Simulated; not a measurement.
# In2ZnTe4, PBE: a self-consistent calculation at fixed positions

Program: an electronic-structure code (development build), plane waves with its own PAW datasets. The cell is a slab in vacuum. It was generated, and needn't be a real material.

## Input

Lengths are in Å, energies in eV and positions fractional. Keys for the starting density, mixing and convergence are left out.

```yaml
crystal:
  lattice:
    - [6.033535, 0.0, 0.0]
    - [-0.00318, 6.033102, 0.0]
    - [0.0, 0.0, 21.58398545]
  atoms:
    - { symbol: In, position: [0.821465, 0.180476, 0.5378791] }
    - { symbol: In, position: [0.809721, 0.687721, 0.3938105] }
    - { symbol: Zn, position: [0.314578, 0.680807, 0.53410963] }
    - { symbol: Te, position: [0.567712, 0.933699, 0.46670586] }
    - { symbol: Te, position: [0.062845, 0.939408, 0.60387838] }
    - { symbol: Te, position: [0.055491, 0.445998, 0.46334655] }
    - { symbol: Te, position: [0.554, 0.433496, 0.60618951] }
kpoints:
  mp_grid: { grid: [3, 3, 1], shift: [0.0, 0.0, 0.0] }
magnetization:
  spin_polarized: false
scf:
  occupations: { method: fermi_dirac }
  lower_state_search: "off"
hamiltonian:
  pseudopotentials: { kind: paw }
  xc: pbe
efield:
  axis: 3
  dipole_correction: true
basis:
  ecutwfc: 420
```

## Result

- Free energy: -42433.3402 eV per cell, -6061.9057 eV per atom (its zero depends on the PAW datasets)
- Energy extrapolated to zero smearing: -42433.2598 eV per cell
- Valence electrons: 102
- k-points at the start of the run: 5
- Spin: not polarised

Electrons near each atom are the smooth valence density's integral over a sphere (radii in Å: In 1.40, Zn 1.40, Te 1.40). The spheres may overlap, only waves up to 11 Å⁻¹ are summed, and the values aren't ionic charges.

| Atom | Electrons |
|---|---|
| In 1 | 11.76 |
| In 2 | 11.51 |
| Zn 3 | 11.32 |
| Te 4 | 14.27 |
| Te 5 | 14.15 |
| Te 6 | 14.28 |
| Te 7 | 14.09 |

Long-wave Fourier components of the smooth valence density, as its integral over the cell times exp(-iG·r), in electrons:

| h k l | d, Å | Re | Im |
|---|---|---|---|
| 0 0 1 | 21.584 | -89.9 | 10.2 |
| 0 0 2 | 10.792 | 59.4 | -15.1 |
| 0 0 3 | 7.195 | -24.1 | 12.5 |
| 1 0 0 | 6.034 | 4.68 | 10.5 |
| 0 1 0 | 6.033 | -4.24 | 10.4 |
| 1 0 1 | 5.811 | 2.67 | -11.1 |
| 1 0 -1 | 5.811 | -10.3 | -5.35 |
| 0 1 1 | 5.810 | 10.1 | -5.39 |
| 0 1 -1 | 5.810 | -3.70 | -11.4 |
| 0 0 4 | 5.396 | -2.67 | -4.09 |
| 1 0 2 | 5.266 | -8.32 | 6.92 |
| 1 0 -2 | 5.266 | 11.5 | -1.69 |
| 0 1 2 | 5.266 | -11.2 | -1.41 |
| 0 1 -2 | 5.266 | 9.78 | 8.21 |

This state isn't known to be the ground state.
